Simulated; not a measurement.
# O6B2Ni2, PBEsol: a self-consistent calculation at fixed positions

Program: an electronic-structure code (development build), plane waves with its own PAW datasets. The cell is a known structure type with other elements put in, at an estimated volume. It was generated, and needn't be a real material.

## Input

Lengths are in Å, energies in eV and positions fractional. Keys for the starting density, mixing and convergence are left out.

```yaml
crystal:
  lattice:
    - [2.197021, 0.0, 0.0]
    - [1.09851, -3.593137, 0.0]
    - [0.0, 0.0, -5.45061]
  atoms:
    - { symbol: O, position: [0.073, 0.854, 0.75] }
    - { symbol: O, position: [0.927, 0.146, 0.25] }
    - { symbol: B, position: [0.0, 0.0, 0.0] }
    - { symbol: B, position: [0.0, 0.0, 0.5] }
    - { symbol: O, position: [0.363, 0.274, 0.559] }
    - { symbol: O, position: [0.637, 0.726, 0.059] }
    - { symbol: O, position: [0.637, 0.726, 0.441] }
    - { symbol: O, position: [0.363, 0.274, 0.941] }
    - { symbol: Ni, position: [0.253, 0.494, 0.25] }
    - { symbol: Ni, position: [0.747, 0.506, 0.75] }
kpoints:
  mp_grid: { grid: [8, 5, 4], shift: [0.0, 0.0, 0.0] }
magnetization:
  spin_polarized: false
scf:
  occupations: { method: gaussian, width: 0.0504 }
  lower_state_search: "off"
hamiltonian:
  pseudopotentials: { kind: paw }
  xc: pbesol
basis:
  ecutwfc: 420
```

## Result

- Free energy: -15250.7442 eV per cell, -1525.0744 eV per atom (its zero depends on the PAW datasets)
- Energy extrapolated to zero smearing: -15250.7393 eV per cell
- Valence electrons: 78
- k-points at the start of the run: 63
- Spin: not polarised

Electrons near each atom are the smooth valence density's integral over a sphere (radii in Å: O 0.95, B 1.15, Ni 1.38). The spheres may overlap, only waves up to 11 Å⁻¹ are summed, and the values aren't ionic charges.

| Atom | Electrons |
|---|---|
| O 1 | 6.45 |
| O 2 | 6.45 |
| B 3 | 6.56 |
| B 4 | 6.56 |
| O 5 | 6.39 |
| O 6 | 6.39 |
| O 7 | 6.39 |
| O 8 | 6.39 |
| Ni 9 | 23.17 |
| Ni 10 | 23.17 |

Long-wave Fourier components of the smooth valence density, as its integral over the cell times exp(-iG·r), in electrons:

| h k l | d, Å | Re | Im |
|---|---|---|---|
| 0 1 0 | 3.593 | -22.9 | 0.00 |
| 0 1 1 | 3.000 | -1.71 | 0.00 |
| 0 1 -1 | 3.000 | 1.71 | 0.00 |
| 0 0 2 | 2.725 | -19.5 | 0.00 |
| 0 1 2 | 2.171 | 18.0 | 0.00 |
| 0 1 -2 | 2.171 | 18.0 | 0.00 |
| 1 0 0 | 2.101 | -1.88 | 0.00 |
| 1 1 0 | 2.101 | -1.88 | 0.00 |
| 1 0 1 | 1.960 | -14.7 | 0.00 |
| 1 0 -1 | 1.960 | 14.7 | 0.00 |
| 1 1 1 | 1.960 | 14.7 | 0.00 |
| 1 1 -1 | 1.960 | -14.7 | 0.00 |
| 0 2 0 | 1.797 | 8.28 | 0.00 |
| 0 2 1 | 1.706 | -4.39 | 0.00 |

This state isn't known to be the ground state.
